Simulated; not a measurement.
# SrFeO2, BLYP: a self-consistent calculation at fixed positions

Program: an electronic-structure code (development build), plane waves with its own PAW datasets. The cell is a known structure type with other elements put in, then strained and with its atoms displaced. It was generated, and needn't be a real material.

## Input

Lengths are in Å, energies in eV and positions fractional. Keys for the starting density, mixing and convergence are left out.

```yaml
crystal:
  lattice:
    - [4.081833, -0.001241, -0.012381]
    - [-0.001241, 4.0498, 0.002712]
    - [-0.010674, 0.002338, 3.500845]
  atoms:
    - { symbol: Sr, position: [0.492796, 0.478596, 0.485158] }
    - { symbol: Fe, position: [0.984753, 0.014561, 0.037559] }
    - { symbol: O, position: [0.495851, 0.997009, 0.984733] }
    - { symbol: O, position: [0.014616, 0.521614, 0.965572] }
kpoints:
  mp_grid: { grid: [5, 5, 5], shift: [0.0, 0.0, 0.5] }
magnetization:
  spin_polarized: false
scf:
  occupations: { method: methfessel_paxton, width: 0.0341 }
  lower_state_search: "off"
hamiltonian:
  pseudopotentials: { kind: paw }
  xc: blyp
basis:
  ecutwfc: 420
```

## Result

- Free energy: -9185.4082 eV per cell, -2296.3521 eV per atom (its zero depends on the PAW datasets)
- Energy extrapolated to zero smearing: -9185.4082 eV per cell
- Valence electrons: 38
- k-points at the start of the run: 63
- Spin: not polarised

Electrons near each atom are the smooth valence density's integral over a sphere (radii in Å: Sr 1.40, Fe 1.40, O 0.95). The spheres may overlap, only waves up to 11 Å⁻¹ are summed, and the values aren't ionic charges.

| Atom | Electrons |
|---|---|
| Sr 1 | 8.09 |
| Fe 2 | 15.65 |
| O 3 | 5.62 |
| O 4 | 5.62 |

Long-wave Fourier components of the smooth valence density, as its integral over the cell times exp(-iG·r), in electrons:

| h k l | d, Å | Re | Im |
|---|---|---|---|
| 1 0 0 | 4.082 | 6.69 | 0.35 |
| 0 1 0 | 4.050 | 6.82 | -1.23 |
| 0 0 1 | 3.501 | 16.1 | -1.85 |
| 1 -1 0 | 2.876 | 6.59 | 1.48 |
| 1 1 0 | 2.874 | 6.84 | 1.64 |
| 1 0 -1 | 2.665 | 13.7 | 2.29 |
| 0 1 1 | 2.650 | 13.8 | -2.36 |
| 1 0 1 | 2.649 | 14.3 | -0.92 |
| 0 1 -1 | 2.647 | 14.6 | 2.79 |
| 1 -1 -1 | 2.228 | -1.31 | 5.27 |
| 1 1 -1 | 2.225 | -0.52 | 3.63 |
| 1 1 1 | 2.218 | -0.68 | -3.35 |
| 1 -1 1 | 2.216 | -0.45 | -1.69 |
| 2 0 0 | 2.041 | 17.0 | 1.47 |

This state isn't known to be the ground state.
